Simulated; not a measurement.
# HgF2Cl2, a composed functional: a self-consistent calculation at fixed positions

Program: an electronic-structure code (development build), plane waves with its own PAW datasets. The cell is a crystal's, with a point defect. It was generated, and needn't be a real material.

## Input

Lengths are in Å, energies in eV and positions fractional. Keys for the starting density, mixing and convergence are left out.

```yaml
crystal:
  lattice:
    - [4.129252, -0.065872, 0.003941]
    - [-0.065872, 4.03559, 0.009492]
    - [0.00694, 0.016715, 7.159617]
  atoms:
    - { symbol: Hg, position: [0.509905, 0.009701, 0.808324] }
    - { symbol: F, position: [0.033997, 0.975298, 0.001181] }
    - { symbol: F, position: [0.502168, 0.509465, 0.976956] }
    - { symbol: Cl, position: [0.0298, 0.478521, 0.641364] }
    - { symbol: Cl, position: [0.508617, 0.998266, 0.366403] }
kpoints:
  mp_grid: { grid: [4, 5, 3], shift: [0.5, 0.0, 0.5] }
magnetization:
  spin_polarized: false
scf:
  occupations: { method: fermi_dirac }
  lower_state_search: "off"
hamiltonian:
  pseudopotentials: { kind: paw }
  xc: { exchange: r2scan, correlation: pbesol }
basis:
  ecutwfc: 500
```

## Result

- Free energy: -17632.6602 eV per cell, -3526.5320 eV per atom (its zero depends on the PAW datasets)
- Energy extrapolated to zero smearing: -17632.4681 eV per cell
- Valence electrons: 48
- k-points at the start of the run: 30
- Spin: not polarised

Electrons near each atom are the smooth valence density's integral over a sphere (radii in Å: Hg 1.40, F 0.96, Cl 1.28). The spheres may overlap, only waves up to 11 Å⁻¹ are summed, and the values aren't ionic charges.

| Atom | Electrons |
|---|---|
| Hg 1 | 18.14 |
| F 2 | 6.54 |
| F 3 | 6.58 |
| Cl 4 | 5.97 |
| Cl 5 | 5.83 |

Long-wave Fourier components of the smooth valence density, as its integral over the cell times exp(-iG·r), in electrons:

| h k l | d, Å | Re | Im |
|---|---|---|---|
| 0 0 1 | 7.160 | 12.0 | 17.9 |
| 1 0 0 | 4.128 | -15.2 | -0.94 |
| 0 1 0 | 4.034 | 14.8 | -0.19 |
| 0 0 2 | 3.580 | -0.15 | 11.0 |
| 1 0 1 | 3.579 | -4.89 | -8.20 |
| 1 0 -1 | 3.573 | -4.78 | 7.16 |
| 0 1 1 | 3.522 | 5.95 | 7.12 |
| 0 1 -1 | 3.507 | 3.50 | -4.58 |
| 1 -1 0 | 2.933 | -8.20 | -0.42 |
| 1 1 0 | 2.840 | -7.53 | 1.06 |
| 1 -1 -1 | 2.716 | 10.1 | 7.67 |
| 1 -1 1 | 2.712 | 8.81 | -12.3 |
| 1 0 2 | 2.707 | 7.07 | -16.2 |
| 1 0 -2 | 2.702 | 9.46 | 13.3 |

This state isn't known to be the ground state.
